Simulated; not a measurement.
# YbPbPt, a composed functional: a self-consistent calculation at fixed positions

Program: an electronic-structure code (development build), plane waves with its own PAW datasets. The cell is a known structure type with other elements put in, then strained and with its atoms displaced. It was generated, and needn't be a real material.

## Input

Lengths are in Å, energies in eV and positions fractional. Keys for the starting density, mixing and convergence are left out.

```yaml
crystal:
  lattice:
    - [-0.012563, 3.16003, 3.181348]
    - [3.152311, -0.022145, 3.19093]
    - [3.14997, 3.167271, -0.019804]
  atoms:
    - { symbol: Yb, position: [0.504524, 0.511289, 0.495533] }
    - { symbol: Pb, position: [0.000798, 0.003309, 0.00138] }
    - { symbol: Pt, position: [0.254612, 0.244418, 0.253904] }
kpoints:
  mp_grid: { grid: [5, 5, 5], shift: [0.0, 0.5, 0.0] }
magnetization:
  spin_polarized: false
scf:
  occupations: { method: fermi_dirac, width: 0.0294 }
  lower_state_search: standard
hamiltonian:
  pseudopotentials: { kind: paw }
  xc: { exchange: r2scan, correlation: pbe }
basis:
  ecutwfc: 500
```

## Result

- Free energy: -38259.2677 eV per cell, -12753.0892 eV per atom (its zero depends on the PAW datasets)
- Energy extrapolated to zero smearing: -38259.2603 eV per cell
- Valence electrons: 56
- k-points at the start of the run: 63
- Spin: not polarised

Electrons near each atom are the smooth valence density's integral over a sphere (radii in Å: Yb 1.40, Pb 1.40, Pt 1.40). The spheres may overlap, only waves up to 11 Å⁻¹ are summed, and the values aren't ionic charges.

| Atom | Electrons |
|---|---|
| Yb 1 | 22.28 |
| Pb 2 | 12.31 |
| Pt 3 | 17.36 |

Long-wave Fourier components of the smooth valence density, as its integral over the cell times exp(-iG·r), in electrons:

| h k l | d, Å | Re | Im |
|---|---|---|---|
| 0 1 0 | 3.680 | -8.75 | -11.7 |
| 0 0 1 | 3.677 | -9.58 | -13.4 |
| 1 0 0 | 3.666 | -9.62 | -12.3 |
| 1 1 1 | 3.646 | -8.98 | 13.8 |
| 1 1 0 | 3.196 | 13.4 | -1.96 |
| 1 0 1 | 3.175 | 13.4 | 0.50 |
| 0 1 1 | 3.157 | 13.4 | -1.07 |
| 0 1 -1 | 2.263 | 26.3 | -0.93 |
| 1 0 -1 | 2.250 | 26.2 | -0.77 |
| 1 -1 0 | 2.244 | 26.1 | 0.16 |
| 1 2 1 | 2.243 | 26.0 | -2.04 |
| 2 1 1 | 2.242 | 26.0 | -1.89 |
| 1 1 2 | 2.233 | 26.0 | -1.12 |
| 1 1 -1 | 1.930 | -7.15 | -4.51 |

This state isn't known to be the ground state.
